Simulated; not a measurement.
# Ca3In2Cl2O5, r2SCAN: a self-consistent calculation at fixed positions

Program: an electronic-structure code (development build), plane waves with its own PAW datasets. The cell is a known structure type with other elements put in, then strained and with its atoms displaced. It was generated, and needn't be a real material.

## Input

Lengths are in Å, energies in eV and positions fractional. Keys for the starting density, mixing and convergence are left out.

```yaml
crystal:
  lattice:
    - [0.00171, 4.012996, 0.00147]
    - [4.016206, 0.00171, 0.000789]
    - [2.006638, 2.003027, -11.824506]
  atoms:
    - { symbol: Ca, position: [0.480254, 0.519867, 0.008633] }
    - { symbol: Ca, position: [0.345703, 0.375581, 0.331458] }
    - { symbol: Ca, position: [0.690815, 0.650614, 0.651534] }
    - { symbol: In, position: [0.056341, 0.063081, 0.840006] }
    - { symbol: In, position: [0.908712, 0.938271, 0.150592] }
    - { symbol: Cl, position: [0.162555, 0.243008, 0.609632] }
    - { symbol: Cl, position: [0.810634, 0.819691, 0.396165] }
    - { symbol: O, position: [0.565541, 0.076926, 0.826388] }
    - { symbol: O, position: [0.039745, 0.566702, 0.79672] }
    - { symbol: O, position: [0.376753, 0.891956, 0.181682] }
    - { symbol: O, position: [0.946118, 0.379123, 0.196923] }
    - { symbol: O, position: [0.044674, 0.040977, 0.990656] }
kpoints:
  mp_grid: { grid: [5, 5, 2], shift: [0.0, 0.5, 0.5] }
magnetization:
  spin_polarized: false
scf:
  occupations: { method: gaussian, width: 0.1094 }
  lower_state_search: "off"
hamiltonian:
  pseudopotentials: { kind: paw }
  xc: r2scan
basis:
  ecutwfc: 500
```

## Result

- Free energy: -21710.6160 eV per cell, -1809.2180 eV per atom (its zero depends on the PAW datasets)
- Energy extrapolated to zero smearing: -21710.6160 eV per cell
- Valence electrons: 100
- k-points at the start of the run: 25
- Spin: not polarised

Electrons near each atom are the smooth valence density's integral over a sphere (radii in Å: Ca 1.40, In 1.40, Cl 1.28, O 0.95). The spheres may overlap, only waves up to 11 Å⁻¹ are summed, and the values aren't ionic charges.

| Atom | Electrons |
|---|---|
| Ca 1 | 8.25 |
| Ca 2 | 8.35 |
| Ca 3 | 8.40 |
| In 4 | 12.46 |
| In 5 | 12.26 |
| Cl 6 | 6.33 |
| Cl 7 | 6.29 |
| O 8 | 5.75 |
| O 9 | 5.73 |
| O 10 | 5.75 |
| O 11 | 5.74 |
| O 12 | 5.91 |

Long-wave Fourier components of the smooth valence density, as its integral over the cell times exp(-iG·r), in electrons:

| h k l | d, Å | Re | Im |
|---|---|---|---|
| 0 0 1 | 11.826 | 17.6 | -0.09 |
| 0 0 2 | 5.913 | -15.1 | -1.48 |
| 0 1 0 | 3.960 | 8.79 | -0.87 |
| 0 1 1 | 3.959 | 14.6 | -1.10 |
| 1 0 0 | 3.957 | 14.0 | -0.54 |
| 1 0 1 | 3.956 | 6.29 | 0.08 |
| 0 0 3 | 3.942 | -7.60 | 0.44 |
| 0 1 -1 | 3.579 | 9.22 | -1.45 |
| 0 1 2 | 3.578 | 6.47 | 3.56 |
| 1 0 -1 | 3.577 | 6.92 | -5.30 |
| 1 0 2 | 3.575 | 0.66 | -1.61 |
| 0 1 -2 | 3.062 | -8.77 | -1.41 |
| 1 0 -2 | 3.061 | -12.4 | 0.66 |
| 0 1 3 | 3.061 | -14.3 | -0.39 |

This state isn't known to be the ground state.
